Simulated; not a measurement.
# Tl4Ca2O8, r2SCAN: a self-consistent calculation at fixed positions

Program: an electronic-structure code (development build), plane waves with its own PAW datasets. The cell matches entry 1000379 of the Crystallography Open Database, at 1.023 times its volume per atom.

## Input

Lengths are in Å, energies in eV and positions fractional. Keys for the starting density, mixing and convergence are left out.

```yaml
crystal:
  lattice:
    - [3.350929, 0.0, 0.0]
    - [1.675464, -5.55314, 0.0]
    - [0.0, 0.0, -10.559129]
  atoms:
    - { symbol: Tl, position: [0.3652, 0.2696, 0.9275] }
    - { symbol: Tl, position: [0.6348, 0.7304, 0.4275] }
    - { symbol: Tl, position: [0.6348, 0.7304, 0.0725] }
    - { symbol: Tl, position: [0.3652, 0.2696, 0.5725] }
    - { symbol: Ca, position: [0.1076, 0.7848, 0.75] }
    - { symbol: Ca, position: [0.8924, 0.2152, 0.25] }
    - { symbol: O, position: [0.287, 0.426, 0.372] }
    - { symbol: O, position: [0.713, 0.574, 0.872] }
    - { symbol: O, position: [0.713, 0.574, 0.628] }
    - { symbol: O, position: [0.287, 0.426, 0.128] }
    - { symbol: O, position: [0.0, 0.0, 0.0] }
    - { symbol: O, position: [0.0, 0.0, 0.5] }
    - { symbol: O, position: [0.461, 0.078, 0.75] }
    - { symbol: O, position: [0.539, 0.922, 0.25] }
kpoints:
  mp_grid: { grid: [6, 3, 2], shift: [0.0, 0.5, 0.5] }
magnetization:
  spin_polarized: false
scf:
  occupations: { method: cold, width: 0.0217 }
  lower_state_search: "off"
hamiltonian:
  pseudopotentials: { kind: paw }
  xc: r2scan
basis:
  ecutwfc: 500
```

## Result

- Free energy: -54026.0024 eV per cell, -3859.0002 eV per atom (its zero depends on the PAW datasets)
- Energy extrapolated to zero smearing: -54026.0024 eV per cell
- Valence electrons: 120
- k-points at the start of the run: 10
- Spin: not polarised

Electrons near each atom are the smooth valence density's integral over a sphere (radii in Å: Tl 1.40, Ca 1.40, O 0.95). The spheres may overlap, only waves up to 11 Å⁻¹ are summed, and the values aren't ionic charges.

| Atom | Electrons |
|---|---|
| Tl 1 | 11.22 |
| Tl 2 | 11.22 |
| Tl 3 | 11.22 |
| Tl 4 | 11.22 |
| Ca 5 | 8.56 |
| Ca 6 | 8.56 |
| O 7 | 5.58 |
| O 8 | 5.58 |
| O 9 | 5.58 |
| O 10 | 5.58 |
| O 11 | 5.59 |
| O 12 | 5.59 |
| O 13 | 5.67 |
| O 14 | 5.67 |

Long-wave Fourier components of the smooth valence density, as its integral over the cell times exp(-iG·r), in electrons:

| h k l | d, Å | Re | Im |
|---|---|---|---|
| 0 1 0 | 5.553 | -0.54 | 0.00 |
| 0 0 2 | 5.280 | 8.31 | 0.00 |
| 0 1 1 | 4.915 | 0.30 | 0.00 |
| 0 1 -1 | 4.915 | -0.30 | 0.00 |
| 0 1 2 | 3.826 | -3.66 | 0.00 |
| 0 1 -2 | 3.826 | -3.66 | 0.00 |
| 1 0 0 | 3.208 | -14.2 | 0.00 |
| 1 1 0 | 3.208 | -14.2 | 0.00 |
| 1 0 1 | 3.070 | 5.79 | 0.00 |
| 1 0 -1 | 3.070 | -5.79 | 0.00 |
| 1 1 1 | 3.070 | -5.79 | 0.00 |
| 1 1 -1 | 3.070 | 5.79 | 0.00 |
| 0 1 3 | 2.973 | 27.8 | 0.00 |
| 0 1 -3 | 2.973 | -27.8 | 0.00 |

This state isn't known to be the ground state.
